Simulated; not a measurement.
# Co6Ti2, r2SCAN: a self-consistent calculation at fixed positions

Program: an electronic-structure code (development build), plane waves with its own PAW datasets. The cell is a slab in vacuum. It was generated, and needn't be a real material.

## Input

Lengths are in Å, energies in eV and positions fractional. Keys for the starting density, mixing and convergence are left out.

```yaml
crystal:
  lattice:
    - [5.160934, 0.0, 0.0]
    - [-0.109586, -3.558306, 0.0]
    - [0.0, 0.0, 21.11590735]
  atoms:
    - { symbol: Co, position: [0.368333, 0.012549, 0.41316214], spin: 3.0 }
    - { symbol: Co, position: [0.901772, 0.999846, 0.52932321], spin: 3.0 }
    - { symbol: Co, position: [0.621948, 0.504433, 0.46944524], spin: 3.0 }
    - { symbol: Co, position: [0.140051, 0.544249, 0.58925892], spin: 3.0 }
    - { symbol: Co, position: [0.142754, 0.507331, 0.47075212], spin: 3.0 }
    - { symbol: Co, position: [0.672759, 0.539608, 0.59745987], spin: 3.0 }
    - { symbol: Ti, position: [0.878712, 0.968548, 0.40254013], spin: 1.0 }
    - { symbol: Ti, position: [0.424475, 0.01004, 0.53440196], spin: 1.0 }
kpoints:
  mp_grid: { grid: [4, 5, 1], shift: [0.0, 0.5, 0.0] }
magnetization:
  spin_polarized: true
scf:
  occupations: { method: fermi_dirac }
hamiltonian:
  pseudopotentials: { kind: paw }
  xc: r2scan
efield:
  axis: 3
  dipole_correction: true
basis:
  ecutwfc: 500
```

## Result

- Free energy: -35792.7773 eV per cell, -4474.0972 eV per atom (its zero depends on the PAW datasets)
- Energy extrapolated to zero smearing: -35792.6488 eV per cell
- Valence electrons: 126
- k-points at the start of the run: 11
- Spin: collinear
- Total spin moment of the cell: about 7.2 μB

Electrons near each atom are the smooth valence density's integral over a sphere (radii in Å: Co 1.39, Ti 1.40). The spheres may overlap, only waves up to 11 Å⁻¹ are summed, and the values aren't ionic charges. The spin moments are the program's own, from other spheres that don't overlap.

| Atom | Electrons | Spin moment, μB |
|---|---|---|
| Co 1 | 16.57 | 1.71 |
| Co 2 | 16.84 | 1.73 |
| Co 3 | 16.91 | 1.40 |
| Co 4 | 16.48 | 1.87 |
| Co 5 | 16.88 | 1.62 |
| Co 6 | 16.36 | 1.94 |
| Ti 7 | 10.80 | -1.13 |
| Ti 8 | 11.25 | -0.65 |

Long-wave Fourier components of the smooth valence density, as its integral over the cell times exp(-iG·r), in electrons:

| h k l | d, Å | Re | Im |
|---|---|---|---|
| 0 0 1 | 21.116 | -114 | 2.46 |
| 0 0 2 | 10.558 | 80.9 | -3.64 |
| 0 0 3 | 7.039 | -39.5 | 2.72 |
| 0 0 4 | 5.279 | 2.60 | 0.29 |
| 1 0 0 | 5.159 | 1.45 | 0.16 |
| 1 0 1 | 5.011 | -5.80 | 3.23 |
| 1 0 -1 | 5.011 | 2.71 | -3.08 |
| 1 0 2 | 4.635 | 9.07 | -6.52 |
| 1 0 -2 | 4.635 | -5.39 | 5.59 |
| 0 0 5 | 4.223 | 20.2 | -4.50 |
| 1 0 3 | 4.161 | -10.5 | 8.61 |
| 1 0 -3 | 4.161 | 5.84 | -7.99 |
| 1 0 4 | 3.689 | 9.93 | -8.45 |
| 1 0 -4 | 3.689 | -4.12 | 10.4 |

This state isn't known to be the ground state.
